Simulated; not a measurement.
# TiCs2Cl6, a composed functional: a self-consistent calculation at fixed positions

Program: an electronic-structure code (development build), plane waves with its own PAW datasets. The cell is strained, with displaced atoms. It was generated, and needn't be a real material.

## Input

Lengths are in Å, energies in eV and positions fractional. Keys for the starting density, mixing and convergence are left out.

```yaml
crystal:
  lattice:
    - [0.00122, 5.20708, 5.204315]
    - [5.210307, 0.00019, 5.205344]
    - [5.209918, 5.207721, 0.00058]
  atoms:
    - { symbol: Ti, position: [0.005748, 0.968713, 0.014992] }
    - { symbol: Cs, position: [0.279009, 0.230144, 0.241567] }
    - { symbol: Cs, position: [0.748976, 0.753992, 0.745068] }
    - { symbol: Cl, position: [0.758158, 0.234203, 0.228387] }
    - { symbol: Cl, position: [0.224139, 0.769817, 0.23671] }
    - { symbol: Cl, position: [0.267433, 0.742739, 0.743626] }
    - { symbol: Cl, position: [0.776777, 0.231873, 0.756455] }
    - { symbol: Cl, position: [0.248892, 0.229308, 0.761152] }
    - { symbol: Cl, position: [0.757024, 0.737113, 0.260666] }
kpoints:
  mp_grid: { grid: [3, 3, 3], shift: [0.0, 0.0, 0.0] }
magnetization:
  spin_polarized: false
scf:
  occupations: { method: gaussian, width: 0.1298 }
  lower_state_search: "off"
hamiltonian:
  pseudopotentials: { kind: paw }
  xc: { exchange: { rpbe: 0.46, pbe: 0.54 }, correlation: lyp }
basis:
  ecutwfc: 420
```

## Result

- Free energy: -20355.3364 eV per cell, -2261.7040 eV per atom (its zero depends on the PAW datasets)
- Energy extrapolated to zero smearing: -20355.3364 eV per cell
- Valence electrons: 72
- k-points at the start of the run: 14
- Spin: not polarised

Electrons near each atom are the smooth valence density's integral over a sphere (radii in Å: Ti 1.40, Cs 1.40, Cl 1.28). The spheres may overlap, only waves up to 11 Å⁻¹ are summed, and the values aren't ionic charges.

| Atom | Electrons |
|---|---|
| Ti 1 | 10.58 |
| Cs 2 | 6.68 |
| Cs 3 | 6.68 |
| Cl 4 | 6.18 |
| Cl 5 | 6.21 |
| Cl 6 | 6.16 |
| Cl 7 | 6.17 |
| Cl 8 | 6.17 |
| Cl 9 | 6.17 |

Long-wave Fourier components of the smooth valence density, as the integral over the cell of the density times exp(-iG·r), in electrons:

| h k l | d, Å | Re | Im |
|---|---|---|---|
| 1 1 1 | 6.013 | 13.3 | 0.82 |
| 0 1 0 | 6.013 | 12.9 | 1.93 |
| 0 0 1 | 6.013 | 11.5 | -0.74 |
| 1 0 0 | 6.011 | 10.8 | -0.22 |
| 0 1 1 | 5.210 | 9.09 | -1.31 |
| 1 0 1 | 5.207 | 9.19 | -1.81 |
| 1 1 0 | 5.205 | 8.80 | 0.83 |
| 1 1 2 | 3.683 | 7.94 | -2.10 |
| 1 -1 0 | 3.683 | 7.58 | -2.78 |
| 1 2 1 | 3.683 | 7.52 | 0.19 |
| 1 0 -1 | 3.681 | 7.47 | 0.24 |
| 0 1 -1 | 3.681 | 7.51 | 0.97 |
| 2 1 1 | 3.681 | 7.80 | -0.56 |
| 1 2 2 | 3.141 | 7.35 | 0.95 |

This state isn't known to be the ground state.
